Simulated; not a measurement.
# EuO3Mn, a composed functional: a self-consistent calculation at fixed positions

Program: an electronic-structure code (development build), plane waves with its own PAW datasets. The cell is a known structure type with other elements put in, at an estimated volume. It was generated, and needn't be a real material.

## Input

Lengths are in Å, energies in eV and positions fractional. Keys for the starting density, mixing and convergence are left out.

```yaml
crystal:
  lattice:
    - [3.905873, 0.0, 0.0]
    - [0.0, 3.905873, 0.0]
    - [0.0, 0.0, 3.905873]
  atoms:
    - { symbol: Eu, position: [0.0, 0.0, 0.0], spin: 7.0 }
    - { symbol: O, position: [0.5, 0.5, 0.0] }
    - { symbol: O, position: [0.0, 0.5, 0.5] }
    - { symbol: O, position: [0.5, 0.0, 0.5] }
    - { symbol: Mn, position: [0.5, 0.5, 0.5], spin: 4.5 }
kpoints:
  mp_grid: { grid: [5, 5, 5], shift: [0, 0, 0] }
magnetization:
  spin_polarized: true
scf:
  occupations: { method: fermi_dirac, width: 0.0451 }
hamiltonian:
  pseudopotentials: { kind: paw }
  xc: { preset: r2scan0, exx: 0.234 }
basis:
  ecutwfc: 500
```

## Result

- Free energy: -14390.2581 eV per cell, -2878.0516 eV per atom (its zero depends on the PAW datasets)
- Energy extrapolated to zero smearing: -14390.2572 eV per cell
- Valence electrons: 50
- k-points at the start of the run: 10
- Spin: collinear
- Total spin moment of the cell: about 10.0 μB

Electrons near each atom are the smooth valence density's integral over a sphere (radii in Å: Eu 1.40, O 0.95, Mn 1.40). The spheres may overlap, only waves up to 11 Å⁻¹ are summed, and the values aren't ionic charges. The spin moments are the program's own, from other spheres that don't overlap.

| Atom | Electrons | Spin moment, μB |
|---|---|---|
| Eu 1 | 14.53 | 6.44 |
| O 2 | 5.75 | -0.07 |
| O 3 | 5.75 | -0.08 |
| O 4 | 5.75 | -0.08 |
| Mn 5 | 15.29 | 3.28 |

Long-wave Fourier components of the smooth valence density, as the integral over the cell of the density times exp(-iG·r), in electrons:

| h k l | d, Å | Re | Im |
|---|---|---|---|
| 0 0 1 | 3.906 | -5.10 | 0.00 |
| 0 1 0 | 3.906 | -5.11 | 0.00 |
| 1 0 0 | 3.906 | -5.11 | 0.00 |
| 0 1 1 | 2.762 | 14.3 | 0.00 |
| 0 1 -1 | 2.762 | 14.3 | 0.00 |
| 1 0 1 | 2.762 | 14.3 | 0.00 |
| 1 0 -1 | 2.762 | 14.3 | 0.00 |
| 1 1 0 | 2.762 | 14.3 | 0.00 |
| 1 -1 0 | 2.762 | 14.3 | 0.00 |
| 1 1 1 | 2.255 | 9.42 | 0.00 |
| 1 1 -1 | 2.255 | 9.42 | 0.00 |
| 1 -1 1 | 2.255 | 9.42 | 0.00 |
| 1 -1 -1 | 2.255 | 9.42 | 0.00 |
| 0 0 2 | 1.953 | 21.8 | 0.00 |

A later search on this cell and these settings reached a lower state, so the state above isn't the ground state.
